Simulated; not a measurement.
# Si2Ca4, PBE: a self-consistent calculation at fixed positions

Program: an electronic-structure code (development build), plane waves with its own PAW datasets. The cell is a known structure type with other elements put in, then strained and with its atoms displaced. It was generated, and needn't be a real material.

## Input

Lengths are in Å, energies in eV and positions fractional. Keys for the starting density, mixing and convergence are left out.

```yaml
crystal:
  lattice:
    - [-0.033718, 4.43281, 0.022994]
    - [4.235359, -0.033718, 0.014917]
    - [2.074756, 2.159368, -7.92737]
  atoms:
    - { symbol: Si, position: [0.1444, 0.119517, 0.729973] }
    - { symbol: Ca, position: [0.688024, 0.66324, 0.662739] }
    - { symbol: Ca, position: [0.322557, 0.312419, 0.358732] }
    - { symbol: Ca, position: [0.497856, 0.997359, 0.991091] }
    - { symbol: Ca, position: [0.997658, 0.501429, 0.993377] }
    - { symbol: Si, position: [0.867059, 0.862057, 0.283937] }
kpoints:
  mp_grid: { grid: [4, 5, 3], shift: [0.0, 0.5, 0.5] }
magnetization:
  spin_polarized: false
scf:
  occupations: { method: fermi_dirac }
  lower_state_search: "off"
hamiltonian:
  pseudopotentials: { kind: paw }
  xc: pbe
basis:
  ecutwfc: 420
```

## Result

- Free energy: -8540.1147 eV per cell, -1423.3525 eV per atom (its zero depends on the PAW datasets)
- Energy extrapolated to zero smearing: -8540.0270 eV per cell
- Valence electrons: 48
- k-points at the start of the run: 31
- Spin: not polarised

Electrons near each atom are the smooth valence density's integral over a sphere (radii in Å: Si 1.40, Ca 1.40). The spheres may overlap, only waves up to 11 Å⁻¹ are summed, and the values aren't ionic charges.

| Atom | Electrons |
|---|---|
| Si 1 | 3.26 |
| Ca 2 | 8.49 |
| Ca 3 | 8.45 |
| Ca 4 | 8.62 |
| Ca 5 | 8.64 |
| Si 6 | 3.14 |

Long-wave Fourier components of the smooth valence density, as its integral over the cell times exp(-iG·r), in electrons:

| h k l | d, Å | Re | Im |
|---|---|---|---|
| 0 0 1 | 7.946 | 6.42 | 1.65 |
| 1 0 0 | 4.281 | -2.85 | 0.07 |
| 1 0 1 | 4.258 | -4.21 | 0.40 |
| 0 1 0 | 4.099 | -3.23 | -0.13 |
| 0 1 1 | 4.085 | -3.91 | 0.27 |
| 0 0 2 | 3.973 | 5.25 | 2.30 |
| 1 0 -1 | 3.417 | 9.52 | 0.47 |
| 1 0 2 | 3.382 | 9.57 | -1.87 |
| 0 1 -1 | 3.319 | 9.53 | 1.53 |
| 0 1 2 | 3.297 | 9.40 | -0.28 |
| 1 -1 0 | 3.086 | 2.30 | -1.59 |
| 1 1 1 | 3.038 | 2.25 | -1.07 |
| 1 -1 -1 | 2.879 | -17.9 | 0.69 |
| 1 -1 1 | 2.875 | -16.7 | 0.45 |

This state isn't known to be the ground state.
